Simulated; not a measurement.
# Au2Br6Cs2, r2SCAN: a self-consistent calculation at fixed positions

Program: an electronic-structure code (development build), plane waves with its own PAW datasets. The cell matches entry 2206091 of the Crystallography Open Database, at 0.987 times its volume per atom.

## Input

Lengths are in Å, energies in eV and positions fractional. Keys for the starting density, mixing and convergence are left out.

```yaml
crystal:
  lattice:
    - [-3.86325161, 3.86325161, 5.63012461]
    - [3.86325161, -3.86325161, 5.63012461]
    - [3.86325161, 3.86325161, -5.63012461]
  atoms:
    - { symbol: Au, position: [0.0, 0.0, 0.0] }
    - { symbol: Au, position: [0.5, 0.5, 0.0] }
    - { symbol: Br, position: [0.222, 0.222, 0.444] }
    - { symbol: Br, position: [0.222, 0.778, 0.0] }
    - { symbol: Br, position: [0.778, 0.778, 0.556] }
    - { symbol: Br, position: [0.778, 0.222, 0.0] }
    - { symbol: Br, position: [0.7122, 0.7122, 0.0] }
    - { symbol: Br, position: [0.2878, 0.2878, 0.0] }
    - { symbol: Cs, position: [0.75, 0.25, 0.5] }
    - { symbol: Cs, position: [0.25, 0.75, 0.5] }
kpoints:
  mp_grid: { grid: [3, 3, 4], shift: [0.0, 0.0, 0.0] }
magnetization:
  spin_polarized: false
scf:
  occupations: { method: fermi_dirac, width: 0.0417 }
  lower_state_search: "off"
hamiltonian:
  pseudopotentials: { kind: paw }
  xc: r2scan
basis:
  ecutwfc: 500
```

## Result

- Free energy: -54466.3346 eV per cell, -5446.6335 eV per atom (its zero depends on the PAW datasets)
- Energy extrapolated to zero smearing: -54466.3346 eV per cell
- Valence electrons: 98
- k-points at the start of the run: 14
- Spin: not polarised

Electrons near each atom are the smooth valence density's integral over a sphere (radii in Å: Au 1.40, Br 1.40, Cs 1.40). The spheres may overlap, only waves up to 11 Å⁻¹ are summed, and the values aren't ionic charges.

| Atom | Electrons |
|---|---|
| Au 1 | 18.00 |
| Au 2 | 17.89 |
| Br 3 | 6.14 |
| Br 4 | 6.14 |
| Br 5 | 6.14 |
| Br 6 | 6.14 |
| Br 7 | 6.18 |
| Br 8 | 6.18 |
| Cs 9 | 6.67 |
| Cs 10 | 6.67 |

Long-wave Fourier components of the smooth valence density, as its integral over the cell times exp(-iG·r), in electrons:

| h k l | d, Å | Re | Im |
|---|---|---|---|
| 0 1 0 | 6.371 | 1.24 | 0.00 |
| 0 1 -1 | 6.371 | 1.24 | 0.00 |
| 1 0 0 | 6.371 | 1.24 | 0.00 |
| 1 0 -1 | 6.371 | 1.24 | 0.00 |
| 1 1 -1 | 5.630 | 32.1 | 0.00 |
| 0 0 1 | 5.463 | 31.4 | 0.00 |
| 1 -1 0 | 5.463 | 31.4 | 0.00 |
| 0 2 -1 | 3.921 | 30.1 | 0.00 |
| 1 1 0 | 3.921 | 30.1 | 0.00 |
| 1 1 -2 | 3.921 | 30.1 | 0.00 |
| 2 0 -1 | 3.921 | 30.1 | 0.00 |
| 1 -1 1 | 3.863 | 29.5 | 0.00 |
| 1 -1 -1 | 3.863 | 29.5 | 0.00 |
| 1 2 -2 | 3.376 | 6.91 | 0.00 |

This state isn't known to be the ground state.
